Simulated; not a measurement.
# V2H8K4, a composed functional: a self-consistent calculation at fixed positions

Program: an electronic-structure code (development build), plane waves with its own PAW datasets. The cell is a known structure type with other elements put in, then strained and with its atoms displaced. It was generated, and needn't be a real material.

## Input

Lengths are in Å, energies in eV and positions fractional. Keys for the starting density, mixing and convergence are left out.

```yaml
crystal:
  lattice:
    - [5.609146, 0.008057, 0.006125]
    - [0.008057, 5.543638, 0.006918]
    - [0.008871, 0.01002, 8.090912]
  atoms:
    - { symbol: V, position: [0.002447, 0.006872, 0.002394] }
    - { symbol: V, position: [0.497055, 0.500886, 0.490962] }
    - { symbol: H, position: [0.1947, 0.187667, 0.998798] }
    - { symbol: H, position: [0.298572, 0.692646, 0.509471] }
    - { symbol: H, position: [0.79962, 0.804904, 0.002273] }
    - { symbol: H, position: [0.703992, 0.299546, 0.497598] }
    - { symbol: H, position: [0.997659, 0.999852, 0.203115] }
    - { symbol: H, position: [0.505484, 0.486297, 0.69564] }
    - { symbol: H, position: [0.502173, 0.499876, 0.307007] }
    - { symbol: H, position: [0.994541, 0.003216, 0.806761] }
    - { symbol: K, position: [0.999123, 0.49649, 0.253753] }
    - { symbol: K, position: [0.99931, 0.498931, 0.750231] }
    - { symbol: K, position: [0.505063, 0.009122, 0.247297] }
    - { symbol: K, position: [0.503202, 0.007164, 0.750329] }
kpoints:
  mp_grid: { grid: [3, 3, 3], shift: [0.5, 0.5, 0.0] }
magnetization:
  spin_polarized: false
scf:
  occupations: { method: fermi_dirac }
  lower_state_search: "off"
hamiltonian:
  pseudopotentials: { kind: paw }
  xc: { exchange: rpbe, correlation: lyp }
basis:
  ecutwfc: 420
```

## Result

- Free energy: -12130.3498 eV per cell, -866.4536 eV per atom (its zero depends on the PAW datasets)
- Energy extrapolated to zero smearing: -12130.0579 eV per cell
- Valence electrons: 70
- k-points at the start of the run: 14
- Spin: not polarised

Electrons near each atom are the smooth valence density's integral over a sphere (radii in Å: V 1.40, H 0.66, K 1.40). The spheres may overlap, only waves up to 11 Å⁻¹ are summed, and the values aren't ionic charges.

| Atom | Electrons |
|---|---|
| V 1 | 12.65 |
| V 2 | 12.64 |
| H 3 | 0.81 |
| H 4 | 0.77 |
| H 5 | 0.75 |
| H 6 | 0.75 |
| H 7 | 0.74 |
| H 8 | 0.73 |
| H 9 | 0.81 |
| H 10 | 0.76 |
| K 11 | 7.85 |
| K 12 | 7.85 |
| K 13 | 7.85 |
| K 14 | 7.85 |

Long-wave Fourier components of the smooth valence density, as its integral over the cell times exp(-iG·r), in electrons:

| h k l | d, Å | Re | Im |
|---|---|---|---|
| 0 0 1 | 8.091 | -0.05 | -0.83 |
| 1 0 0 | 5.609 | 0.07 | 0.20 |
| 0 1 0 | 5.544 | 0.04 | -1.47 |
| 1 0 1 | 4.614 | 23.2 | 0.42 |
| 1 0 -1 | 4.605 | 22.9 | -0.33 |
| 0 1 1 | 4.578 | 23.5 | -0.06 |
| 0 1 -1 | 4.568 | 23.8 | -0.81 |
| 0 0 2 | 4.045 | -4.65 | 0.97 |
| 1 1 0 | 3.949 | -0.93 | 0.30 |
| 1 -1 0 | 3.937 | -1.00 | 0.28 |
| 1 1 1 | 3.553 | -3.34 | -1.39 |
| 1 1 -1 | 3.544 | -3.33 | -0.10 |
| 1 -1 -1 | 3.541 | 3.25 | 0.76 |
| 1 -1 1 | 3.540 | 3.47 | -0.69 |

This state isn't known to be the ground state.
